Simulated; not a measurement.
# Ni2S8Mn3, a composed functional: a self-consistent calculation at fixed positions

Program: an electronic-structure code (development build), plane waves with its own PAW datasets. The cell is a known structure type with other elements put in, then strained and with its atoms displaced. It was generated, and needn't be a real material.

## Input

Lengths are in Å, energies in eV and positions fractional. Keys for the starting density, mixing and convergence are left out.

```yaml
crystal:
  lattice:
    - [5.788499, 3.416269, 0.011875]
    - [5.734726, -3.323753, -0.040207]
    - [1.362024, -0.033349, -5.780936]
  atoms:
    - { symbol: Ni, position: [0.298436, 0.253843, 0.567992] }
    - { symbol: Ni, position: [0.721158, 0.715015, 0.482822] }
    - { symbol: S, position: [0.300238, 0.919773, 0.628042] }
    - { symbol: S, position: [0.097895, 0.656675, 0.344814] }
    - { symbol: S, position: [0.685448, 0.09637, 0.366891] }
    - { symbol: S, position: [0.897085, 0.34823, 0.616984] }
    - { symbol: S, position: [0.123263, 0.094858, 0.139592] }
    - { symbol: S, position: [0.897076, 0.900758, 0.879877] }
    - { symbol: S, position: [0.395679, 0.39769, 0.891461] }
    - { symbol: S, position: [0.59138, 0.61424, 0.133172] }
    - { symbol: Mn, position: [0.269226, 0.75038, 0.015009] }
    - { symbol: Mn, position: [0.757996, 0.247362, 0.011242] }
    - { symbol: Mn, position: [0.988069, 0.003007, 0.516933] }
kpoints:
  mp_grid: { grid: [3, 3, 3], shift: [0.0, 0.0, 0.0] }
magnetization:
  spin_polarized: false
scf:
  occupations: { method: fermi_dirac }
  lower_state_search: "off"
hamiltonian:
  pseudopotentials: { kind: paw }
  xc:
    exchange: { pbe: { weight: 1.0, kappa: 0.826, mu: 0.2044 } }
    correlation: lyp
basis:
  ecutwfc: 420
```

## Result

- Free energy: -30556.5958 eV per cell, -2350.5074 eV per atom (its zero depends on the PAW datasets)
- Energy extrapolated to zero smearing: -30556.3099 eV per cell
- Valence electrons: 129
- k-points at the start of the run: 14
- Spin: not polarised

Electrons near each atom are the smooth valence density's integral over a sphere (radii in Å: Ni 1.38, S 1.32, Mn 1.40). The spheres may overlap, only waves up to 11 Å⁻¹ are summed, and the values aren't ionic charges.

| Atom | Electrons |
|---|---|
| Ni 1 | 17.53 |
| Ni 2 | 17.57 |
| S 3 | 5.60 |
| S 4 | 5.39 |
| S 5 | 5.56 |
| S 6 | 5.48 |
| S 7 | 5.40 |
| S 8 | 5.43 |
| S 9 | 5.25 |
| S 10 | 5.35 |
| Mn 11 | 15.27 |
| Mn 12 | 14.95 |
| Mn 13 | 15.52 |

Long-wave Fourier components of the smooth valence density, as its integral over the cell times exp(-iG·r), in electrons:

| h k l | d, Å | Re | Im |
|---|---|---|---|
| 1 0 0 | 5.825 | 8.27 | 0.74 |
| 0 0 1 | 5.777 | -17.2 | 2.47 |
| 0 1 0 | 5.727 | 12.7 | -0.61 |
| 1 1 0 | 5.604 | 16.0 | -2.55 |
| 1 1 1 | 4.589 | 39.9 | -4.92 |
| 0 1 1 | 4.364 | 0.33 | 1.93 |
| 1 0 1 | 4.341 | -0.31 | -3.33 |
| 1 0 -1 | 3.898 | -16.7 | -3.13 |
| 0 1 -1 | 3.823 | -19.3 | -1.56 |
| 1 1 -1 | 3.624 | 40.9 | 5.18 |
| 1 -1 0 | 3.369 | 18.5 | -2.06 |
| 2 1 0 | 3.294 | 22.3 | 1.52 |
| 1 2 0 | 3.241 | 24.4 | 1.96 |
| 2 1 1 | 3.140 | -29.8 | 5.17 |

This state isn't known to be the ground state.
